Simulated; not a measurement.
# Pb2Bi2Cl2O4, a composed functional: a self-consistent calculation at fixed positions

Program: an electronic-structure code (development build), plane waves with its own PAW datasets. The cell is disordered. It was generated, and needn't be a real material.

## Input

Lengths are in Å, energies in eV and positions fractional. Keys for the starting density, mixing and convergence are left out.

```yaml
crystal:
  lattice:
    - [5.82541, -0.977641, 0.421598]
    - [-0.189151, 5.503373, 0.374131]
    - [0.934389, -0.478561, 6.183793]
  atoms:
    - { symbol: Pb, position: [0.375107, 0.507575, 0.338663] }
    - { symbol: Pb, position: [0.003961, 0.844103, 0.49691] }
    - { symbol: Bi, position: [0.822995, 0.290373, 0.358905] }
    - { symbol: Bi, position: [0.651968, 0.98669, 0.953254] }
    - { symbol: Cl, position: [0.26223, 0.278859, 0.952405] }
    - { symbol: Cl, position: [0.965712, 0.439199, 0.781506] }
    - { symbol: O, position: [0.332333, 0.740029, 0.756125] }
    - { symbol: O, position: [0.185573, 0.866664, 0.061921] }
    - { symbol: O, position: [0.851376, 0.657683, 0.094092] }
    - { symbol: O, position: [0.570581, 0.501817, 0.688005] }
kpoints:
  mp_grid: { grid: [3, 4, 3], shift: [0.5, 0.0, 0.5] }
magnetization:
  spin_polarized: false
scf:
  occupations: { method: fermi_dirac }
  lower_state_search: "off"
hamiltonian:
  pseudopotentials: { kind: paw }
  xc:
    exchange: { pbe: { weight: 1.0, kappa: 0.964, mu: 0.2048 } }
    correlation: pbesol
basis:
  ecutwfc: 420
```

## Result

- Free energy: -53008.0939 eV per cell, -5300.8094 eV per atom (its zero depends on the PAW datasets)
- Energy extrapolated to zero smearing: -53007.9820 eV per cell
- Valence electrons: 96
- k-points at the start of the run: 19
- Spin: not polarised

Electrons near each atom are the smooth valence density's integral over a sphere (radii in Å: Pb 1.40, Bi 1.40, Cl 1.28, O 0.95). The spheres may overlap, only waves up to 11 Å⁻¹ are summed, and the values aren't ionic charges.

| Atom | Electrons |
|---|---|
| Pb 1 | 11.89 |
| Pb 2 | 11.91 |
| Bi 3 | 12.73 |
| Bi 4 | 12.55 |
| Cl 5 | 6.12 |
| Cl 6 | 6.19 |
| O 7 | 5.29 |
| O 8 | 5.30 |
| O 9 | 5.37 |
| O 10 | 5.34 |

Long-wave Fourier components of the smooth valence density, as its integral over the cell times exp(-iG·r), in electrons:

| h k l | d, Å | Re | Im |
|---|---|---|---|
| 0 0 1 | 6.102 | 0.98 | -3.04 |
| 1 0 0 | 5.653 | 4.60 | 4.84 |
| 0 1 0 | 5.412 | -7.61 | 5.85 |
| 1 0 1 | 4.727 | -6.52 | -4.71 |
| 1 -1 0 | 4.358 | -3.70 | 2.61 |
| 0 1 1 | 4.114 | 6.60 | 4.78 |
| 0 1 -1 | 3.987 | 17.4 | -2.20 |
| 1 -1 1 | 3.834 | -7.02 | 1.70 |
| 1 0 -1 | 3.739 | -9.42 | 4.12 |
| 1 1 0 | 3.576 | 13.3 | 7.07 |
| 1 1 1 | 3.338 | -19.0 | -6.96 |
| 1 -1 -1 | 3.315 | -3.95 | 5.70 |
| 0 0 2 | 3.051 | 6.01 | 12.5 |
| 1 0 2 | 2.989 | 7.16 | 0.04 |

This state isn't known to be the ground state.
